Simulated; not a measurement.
# PdLi2O2, PBE with spin-orbit coupling: a self-consistent calculation at fixed positions

Program: an electronic-structure code (development build), plane waves with its own PAW datasets. The cell is strained, with displaced atoms. It was generated, and needn't be a real material.

## Input

Lengths are in Å, energies in eV and positions fractional. Keys for the starting density, mixing and convergence are left out.

```yaml
crystal:
  lattice:
    - [-0.006513, 2.953266, -0.007783]
    - [3.712617, -0.008188, 0.05894]
    - [1.779346, 1.484775, -4.612303]
  atoms:
    - { symbol: Pd, position: [0.072988, 0.97351, 0.956762], spin: 1, spin_axis: [0.34472, 0.28765, -0.89355] }
    - { symbol: Li, position: [0.295742, 0.244581, 0.513758] }
    - { symbol: Li, position: [0.791987, 0.716229, 0.493451] }
    - { symbol: O, position: [0.679842, 0.142839, 0.708446] }
    - { symbol: O, position: [0.380623, 0.919148, 0.264394] }
kpoints:
  mp_grid: { grid: [6, 5, 4], shift: [0.0, 0.5, 0.5] }
magnetization:
  noncollinear: true
  spin_orbit: true
scf:
  occupations: { method: fermi_dirac }
hamiltonian:
  pseudopotentials: { kind: paw_fr }
  xc: pbe
basis:
  ecutwfc: 420
```

## Result

- Free energy: -8518.9792 eV per cell, -1703.7958 eV per atom (its zero depends on the PAW datasets)
- Energy extrapolated to zero smearing: -8518.9791 eV per cell
- Valence electrons: 36
- k-points at the start of the run: 120
- Spin: spinor wavefunctions, with every site's spin moment under 0.01 μB

Electrons near each atom are the smooth valence density's integral over a sphere (radii in Å: Pd 1.40, Li 1.40, O 0.95). The spheres may overlap, only waves up to 11 Å⁻¹ are summed, and the values aren't ionic charges.

| Atom | Electrons |
|---|---|
| Pd 1 | 18.01 |
| Li 2 | 5.07 |
| Li 3 | 4.02 |
| O 4 | 5.88 |
| O 5 | 5.70 |

Long-wave Fourier components of the smooth valence density, as the integral over the cell of the density times exp(-iG·r), in electrons:

| h k l | d, Å | Re | Im |
|---|---|---|---|
| 0 0 1 | 4.636 | 7.69 | 3.87 |
| 0 1 0 | 3.484 | 19.5 | 0.61 |
| 0 1 1 | 3.408 | 16.7 | 4.86 |
| 1 0 1 | 2.818 | 5.25 | -1.51 |
| 1 0 0 | 2.810 | 4.92 | -3.95 |
| 0 1 -1 | 2.413 | 3.71 | 0.61 |
| 0 1 2 | 2.339 | -0.81 | 6.06 |
| 0 0 2 | 2.318 | 4.35 | 3.44 |
| 1 -1 0 | 2.316 | 3.29 | -6.62 |
| 1 1 1 | 2.306 | 5.35 | 1.38 |
| 1 0 2 | 2.141 | 13.4 | 0.79 |
| 1 0 -1 | 2.130 | 11.7 | -7.11 |
| 1 -1 1 | 2.092 | 4.33 | -1.53 |
| 1 1 0 | 2.078 | 5.04 | -1.97 |

This state isn't known to be the ground state.
